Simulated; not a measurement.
# BiVO3, PBEsol +U with spin-orbit coupling: a self-consistent calculation at fixed positions

Program: an electronic-structure code (development build), plane waves with its own PAW datasets. The cell is a known structure type with other elements put in, at an estimated volume. It was generated, and needn't be a real material.

## Input

Lengths are in Å, energies in eV and positions fractional. Keys for the starting density, mixing and convergence are left out.

```yaml
crystal:
  lattice:
    - [3.850418, 0.0, 0.0]
    - [0.0, 3.850418, 0.0]
    - [0.0, 0.0, 4.751509]
  atoms:
    - { symbol: Bi, position: [0.0, 0.0, 0.0] }
    - { symbol: V, position: [0.5, 0.5, 0.5674], spin: 2, spin_axis: [0.0, 0.0, 1.0] }
    - { symbol: O, position: [0.5, 0.5, 0.2102] }
    - { symbol: O, position: [0.5, 0.0, 0.6915] }
    - { symbol: O, position: [0.0, 0.5, 0.6915] }
kpoints:
  mp_grid: { grid: [5, 5, 4], shift: [0.5, 0.5, 0.0] }
magnetization:
  noncollinear: true
  spin_orbit: true
scf:
  occupations: { method: fermi_dirac }
hamiltonian:
  pseudopotentials: { kind: paw_fr }
  xc: pbesol
  hubbard:
    projectors: all-electron-ortho-atomic
    sites: [{ species: V, l: d, u_eff: 4.96 }]
basis:
  ecutwfc: 420
```

## Result

- Free energy: -16847.4718 eV per cell, -3369.4944 eV per atom (its zero depends on the PAW datasets)
- Energy extrapolated to zero smearing: -16847.4591 eV per cell
- Valence electrons: 46
- k-points at the start of the run: 100 (the crystal's symmetry wasn't imposed)
- Spin: spinor wavefunctions
- Total spin moment of the cell: about (0.0, 0.0, 1.9) μB

Electrons near each atom are the smooth valence density's integral over a sphere (radii in Å: Bi 1.40, V 1.40, O 0.95). The spheres may overlap, only waves up to 11 Å⁻¹ are summed, and the values aren't ionic charges. The spin moments are the program's own, under a smooth weight round each atom that overlaps its neighbours', so an atom can show some of a neighbour's spin and they needn't add up to the total.

| Atom | Electrons | Spin moment (x, y, z), μB |
|---|---|---|
| Bi 1 | 12.57 | 0.00, 0.00, 0.05 |
| V 2 | 13.22 | 0.00, 0.00, 1.60 |
| O 3 | 5.68 | 0.00, 0.00, 0.12 |
| O 4 | 5.66 | 0.00, 0.00, 0.14 |
| O 5 | 5.66 | 0.00, 0.00, 0.14 |

Eigenvalues of the Hubbard occupation matrices (spin and orbital together):

- V 2 3d: 0.05 0.12 0.14 0.17 0.19 0.22 0.23 0.27 0.91 0.97

Long-wave Fourier components of the smooth valence density, as its integral over the cell times exp(-iG·r), in electrons:

| h k l | d, Å | Re | Im |
|---|---|---|---|
| 0 0 1 | 4.752 | -1.01 | 9.11 |
| 0 1 0 | 3.850 | -4.90 | 0.00 |
| 1 0 0 | 3.850 | -4.90 | 0.00 |
| 0 1 1 | 2.991 | 14.2 | 0.97 |
| 0 1 -1 | 2.991 | 14.2 | -0.97 |
| 1 0 1 | 2.991 | 14.2 | 0.97 |
| 1 0 -1 | 2.991 | 14.2 | -0.97 |
| 1 1 0 | 2.723 | 10.4 | 0.00 |
| 1 -1 0 | 2.723 | 10.6 | 0.00 |
| 0 0 2 | 2.376 | 1.66 | -12.0 |
| 1 1 1 | 2.362 | 3.19 | -7.71 |
| 1 1 -1 | 2.362 | 3.19 | 7.71 |
| 1 -1 1 | 2.362 | 3.15 | -7.69 |
| 1 -1 -1 | 2.362 | 3.15 | 7.69 |

This state isn't known to be the ground state.
